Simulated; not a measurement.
# ZrRb2Cl5Cd, r2SCAN: a self-consistent calculation at fixed positions

Program: an electronic-structure code (development build), plane waves with its own PAW datasets. The cell is a crystal's, with a point defect. It was generated, and needn't be a real material.

## Input

Lengths are in Å, energies in eV and positions fractional. Keys for the starting density, mixing and convergence are left out.

```yaml
crystal:
  lattice:
    - [-0.002488, 5.10492, 4.988558]
    - [4.993039, -0.12668, 5.112749]
    - [4.905802, 5.141875, -0.039443]
  atoms:
    - { symbol: Zr, position: [0.004355, 0.966003, 0.001755] }
    - { symbol: Rb, position: [0.269986, 0.217845, 0.267821] }
    - { symbol: Rb, position: [0.744181, 0.724832, 0.768261] }
    - { symbol: Cl, position: [0.773204, 0.214168, 0.237735] }
    - { symbol: Cl, position: [0.252804, 0.804792, 0.216831] }
    - { symbol: Cl, position: [0.266897, 0.797306, 0.736484] }
    - { symbol: Cl, position: [0.747894, 0.271851, 0.767929] }
    - { symbol: Cd, position: [0.267879, 0.250259, 0.753198] }
    - { symbol: Cl, position: [0.7633, 0.756725, 0.244642] }
kpoints:
  mp_grid: { grid: [3, 3, 3], shift: [0.5, 0.0, 0.5] }
magnetization:
  spin_polarized: false
scf:
  occupations: { method: gaussian, width: 0.1412 }
  lower_state_search: "off"
hamiltonian:
  pseudopotentials: { kind: paw }
  xc: r2scan
basis:
  ecutwfc: 500
```

## Result

- Free energy: -24451.0542 eV per cell, -2716.7838 eV per atom (its zero depends on the PAW datasets)
- Energy extrapolated to zero smearing: -24451.0249 eV per cell
- Valence electrons: 85
- k-points at the start of the run: 14
- Spin: not polarised

Electrons near each atom are the smooth valence density's integral over a sphere (radii in Å: Zr 1.40, Rb 1.40, Cl 1.28, Cd 1.40). The spheres may overlap, only waves up to 11 Å⁻¹ are summed, and the values aren't ionic charges.

| Atom | Electrons |
|---|---|
| Zr 1 | 10.43 |
| Rb 2 | 7.46 |
| Rb 3 | 7.45 |
| Cl 4 | 6.31 |
| Cl 5 | 6.29 |
| Cl 6 | 6.40 |
| Cl 7 | 6.24 |
| Cd 8 | 18.74 |
| Cl 9 | 6.34 |

Long-wave Fourier components of the smooth valence density, as its integral over the cell times exp(-iG·r), in electrons:

| h k l | d, Å | Re | Im |
|---|---|---|---|
| 0 1 0 | 5.979 | 14.2 | -10.4 |
| 0 0 1 | 5.842 | 11.9 | 11.8 |
| 1 0 0 | 5.789 | 6.93 | -11.9 |
| 1 1 1 | 5.788 | 11.6 | -10.5 |
| 1 0 1 | 5.184 | 18.8 | -1.83 |
| 1 1 0 | 5.068 | -5.14 | -1.99 |
| 0 1 1 | 4.950 | 18.6 | -2.11 |
| 0 1 -1 | 3.683 | -2.43 | 6.11 |
| 1 -1 0 | 3.611 | 19.2 | -7.13 |
| 1 2 1 | 3.571 | -2.41 | 4.45 |
| 2 1 1 | 3.568 | -2.11 | 5.10 |
| 1 1 2 | 3.549 | 19.1 | -1.03 |
| 1 0 -1 | 3.512 | -2.26 | 3.68 |
| 1 -1 1 | 3.154 | 7.32 | 8.15 |

This state isn't known to be the ground state.
